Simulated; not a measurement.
# N6Mn7, a composed functional: a self-consistent calculation at fixed positions

Program: an electronic-structure code (development build), plane waves with its own PAW datasets. The system is an isolated atom, molecule or cluster in a periodic box.

## Input

Lengths are in Å, energies in eV and positions fractional. Keys for the starting density, mixing and convergence are left out.

```yaml
crystal:
  lattice:
    - [16.885246, 0.0, 0.0]
    - [0.0, 14.428824, 0.0]
    - [0.0, 0.0, 14.689002]
  atoms:
    - { symbol: "N", position: [0.47108702, 0.540892985, 0.495403064] }
    - { symbol: Mn, position: [0.466010076, 0.433443417, 0.41848288] }
    - { symbol: Mn, position: [0.559627064, 0.486207499, 0.562769125] }
    - { symbol: Mn, position: [0.381043286, 0.590869268, 0.430950505] }
    - { symbol: Mn, position: [0.543731738, 0.596789788, 0.4222845] }
    - { symbol: Mn, position: [0.475331309, 0.636746992, 0.573529595] }
    - { symbol: Mn, position: [0.40764249, 0.471038757, 0.574538619] }
    - { symbol: "N", position: [0.294611282, 0.631629816, 0.384332137] }
    - { symbol: "N", position: [0.334550608, 0.417232628, 0.661339554] }
    - { symbol: "N", position: [0.634149185, 0.429473885, 0.610354914] }
    - { symbol: Mn, position: [0.705388718, 0.492697108, 0.5449063] }
    - { symbol: "N", position: [0.463136324, 0.344767101, 0.339558934] }
    - { symbol: "N", position: [0.610230685, 0.655232899, 0.338660446] }
kpoints:
  mp_grid: { grid: [1, 1, 1], shift: [0.0, 0.0, 0.0] }
magnetization:
  spin_polarized: false
scf:
  occupations: { method: gaussian, width: 0.0402 }
  lower_state_search: "off"
hamiltonian:
  pseudopotentials: { kind: paw }
  xc:
    exchange: { pbe: { weight: 1.0, kappa: 1.127, mu: 0.1855 } }
    correlation: pbesol
basis:
  ecutwfc: 420
```

## Result

- Free energy: -29526.0993 eV per cell, -2271.2384 eV per atom (its zero depends on the PAW datasets)
- Energy extrapolated to zero smearing: -29526.0764 eV per cell
- Valence electrons: 135
- k-points at the start of the run: 1
- Spin: not polarised

Electrons near each atom are the smooth valence density's integral over a sphere (radii in Å: N 1.02, Mn 1.40). The spheres may overlap, only waves up to 11 Å⁻¹ are summed, and the values aren't ionic charges.

| Atom | Electrons |
|---|---|
| N 1 | 5.38 |
| Mn 2 | 15.07 |
| Mn 3 | 15.39 |
| Mn 4 | 15.01 |
| Mn 5 | 14.97 |
| Mn 6 | 14.59 |
| Mn 7 | 14.77 |
| N 8 | 4.52 |
| N 9 | 4.30 |
| N 10 | 4.91 |
| Mn 11 | 14.38 |
| N 12 | 4.50 |
| N 13 | 4.36 |

Long-wave Fourier components of the smooth valence density, as its integral over the cell times exp(-iG·r), in electrons:

| h k l | d, Å | Re | Im |
|---|---|---|---|
| 1 0 0 | 16.885 | -105 | -4.45 |
| 0 0 1 | 14.689 | -113 | -2.15 |
| 0 1 0 | 14.429 | -113 | 16.9 |
| 1 0 1 | 11.082 | 83.0 | 6.09 |
| 1 0 -1 | 11.082 | 93.5 | -2.15 |
| 1 1 0 | 10.969 | 90.1 | -12.2 |
| 1 -1 0 | 10.969 | 84.7 | 15.2 |
| 0 1 1 | 10.293 | 104 | -18.2 |
| 0 1 -1 | 10.293 | 89.0 | -13.3 |
| 1 1 1 | 8.789 | -75.5 | 12.7 |
| 1 1 -1 | 8.789 | -81.4 | 14.5 |
| 1 -1 1 | 8.789 | -63.4 | -13.1 |
| 1 -1 -1 | 8.789 | -77.8 | -12.0 |
| 2 0 0 | 8.443 | 46.1 | 13.4 |

This state isn't known to be the ground state.
